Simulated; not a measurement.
# GdNi2Cu2, PBE: a self-consistent calculation at fixed positions

Program: an electronic-structure code (development build), plane waves with its own PAW datasets. The cell is a known structure type with other elements put in, then strained and with its atoms displaced. It was generated, and needn't be a real material.

## Input

Lengths are in Å, energies in eV and positions fractional. Keys for the starting density, mixing and convergence are left out.

```yaml
crystal:
  lattice:
    - [-0.011251, 4.036912, 0.027189]
    - [4.014121, -0.011251, 0.050885]
    - [1.942792, 1.981496, -4.632497]
  atoms:
    - { symbol: Gd, position: [0.036202, 0.983627, 0.05484] }
    - { symbol: Ni, position: [0.760117, 0.280016, 0.438654] }
    - { symbol: Ni, position: [0.225102, 0.836911, 0.468373] }
    - { symbol: Cu, position: [0.397103, 0.410952, 0.280608] }
    - { symbol: Cu, position: [0.634321, 0.632572, 0.740562] }
kpoints:
  mp_grid: { grid: [5, 5, 4], shift: [0.5, 0.5, 0.5] }
magnetization:
  spin_polarized: true
scf:
  occupations: { method: fermi_dirac }
hamiltonian:
  pseudopotentials: { kind: paw }
  xc: pbe
basis:
  ecutwfc: 420
```

## Result

- Free energy: -34261.0744 eV per cell, -6852.2149 eV per atom (its zero depends on the PAW datasets)
- Energy extrapolated to zero smearing: -34261.0357 eV per cell
- Valence electrons: 92
- k-points at the start of the run: 50
- Spin: collinear
- Total spin moment of the cell: about 7.1 μB

Electrons near each atom are the smooth valence density's integral over a sphere (radii in Å: Gd 1.40, Ni 1.38, Cu 1.40). The spheres may overlap, only waves up to 11 Å⁻¹ are summed, and the values aren't ionic charges. The spin moments are the program's own, from other spheres that don't overlap.

| Atom | Electrons | Spin moment, μB |
|---|---|---|
| Gd 1 | 15.85 | 6.84 |
| Ni 2 | 18.24 | 0.01 |
| Ni 3 | 18.00 | 0.02 |
| Cu 4 | 19.51 | 0.00 |
| Cu 5 | 18.67 | 0.00 |

Long-wave Fourier components of the smooth valence density, as its integral over the cell times exp(-iG·r), in electrons:

| h k l | d, Å | Re | Im |
|---|---|---|---|
| 0 0 1 | 4.670 | -21.5 | -13.6 |
| 1 0 0 | 3.724 | -7.96 | -0.29 |
| 0 1 0 | 3.721 | -6.96 | 2.70 |
| 1 0 1 | 3.687 | -8.36 | -3.77 |
| 0 1 1 | 3.654 | -12.9 | 1.11 |
| 1 -1 0 | 2.854 | 14.5 | -12.4 |
| 1 1 1 | 2.838 | 8.89 | -11.9 |
| 0 1 -1 | 2.491 | 25.4 | 3.71 |
| 1 0 -1 | 2.482 | 23.9 | 1.59 |
| 1 1 0 | 2.455 | 34.8 | -9.57 |
| 1 0 2 | 2.449 | 26.0 | -13.1 |
| 1 -1 1 | 2.445 | 22.7 | 10.3 |
| 0 1 2 | 2.430 | 38.0 | -9.02 |
| 1 -1 -1 | 2.426 | 26.2 | 2.31 |

This state isn't known to be the ground state.
